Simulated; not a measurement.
# Sr2CuO2Cl2, a composed functional: a self-consistent calculation at fixed positions

Program: an electronic-structure code (development build), plane waves with its own PAW datasets. The cell matches entry 2002194 of the Crystallography Open Database, at 1.041 times its volume per atom.

## Input

Lengths are in Å, energies in eV and positions fractional. Keys for the starting density, mixing and convergence are left out.

```yaml
crystal:
  lattice:
    - [0.0, 4.028766, 0.0]
    - [4.028766, 0.0, 0.0]
    - [2.014383, 2.014383, -7.914624]
  atoms:
    - { symbol: Sr, position: [0.3922, 0.3922, 0.2156] }
    - { symbol: Sr, position: [0.6078, 0.6078, 0.7844] }
    - { symbol: Cu, position: [0.0, 0.0, 0.0] }
    - { symbol: O, position: [0.5, 0.0, 0.0] }
    - { symbol: O, position: [0.0, 0.5, 0.0] }
    - { symbol: Cl, position: [0.1832, 0.1832, 0.6336] }
    - { symbol: Cl, position: [0.8168, 0.8168, 0.3664] }
kpoints:
  mp_grid: { grid: [5, 5, 3], shift: [0.5, 0.5, 0.0] }
magnetization:
  spin_polarized: false
scf:
  occupations: { method: fermi_dirac, width: 0.017 }
  lower_state_search: "off"
hamiltonian:
  pseudopotentials: { kind: paw }
  xc:
    exchange: { pbe: { weight: 1.0, kappa: 0.458, mu: 0.1163 } }
    correlation: pbe
basis:
  ecutwfc: 420
```

## Result

- Free energy: -16767.8868 eV per cell, -2395.4124 eV per atom (its zero depends on the PAW datasets)
- Energy extrapolated to zero smearing: -16767.8856 eV per cell
- Valence electrons: 65
- k-points at the start of the run: 24
- Spin: not polarised

Electrons near each atom are the smooth valence density's integral over a sphere (radii in Å: Sr 1.40, Cu 1.40, O 0.95, Cl 1.28). The spheres may overlap, only waves up to 11 Å⁻¹ are summed, and the values aren't ionic charges.

| Atom | Electrons |
|---|---|
| Sr 1 | 8.03 |
| Sr 2 | 8.03 |
| Cu 3 | 18.79 |
| O 4 | 5.60 |
| O 5 | 5.60 |
| Cl 6 | 6.20 |
| Cl 7 | 6.20 |

Long-wave Fourier components of the smooth valence density, as its integral over the cell times exp(-iG·r), in electrons:

| h k l | d, Å | Re | Im |
|---|---|---|---|
| 0 0 1 | 7.915 | 25.0 | 0.00 |
| 0 0 2 | 3.957 | 14.3 | 0.00 |
| 0 1 0 | 3.904 | 10.4 | 0.00 |
| 0 1 1 | 3.904 | 10.4 | 0.00 |
| 1 0 0 | 3.904 | 10.4 | 0.00 |
| 1 0 1 | 3.904 | 10.4 | 0.00 |
| 0 1 2 | 3.202 | 11.9 | 0.00 |
| 0 1 -1 | 3.202 | 11.9 | 0.00 |
| 1 0 2 | 3.202 | 11.9 | 0.00 |
| 1 0 -1 | 3.202 | 11.9 | 0.00 |
| 1 1 1 | 2.849 | 20.6 | 0.00 |
| 1 -1 0 | 2.849 | 20.6 | 0.00 |
| 1 1 0 | 2.680 | 3.26 | 0.00 |
| 1 1 2 | 2.680 | 3.26 | 0.00 |

This state isn't known to be the ground state.
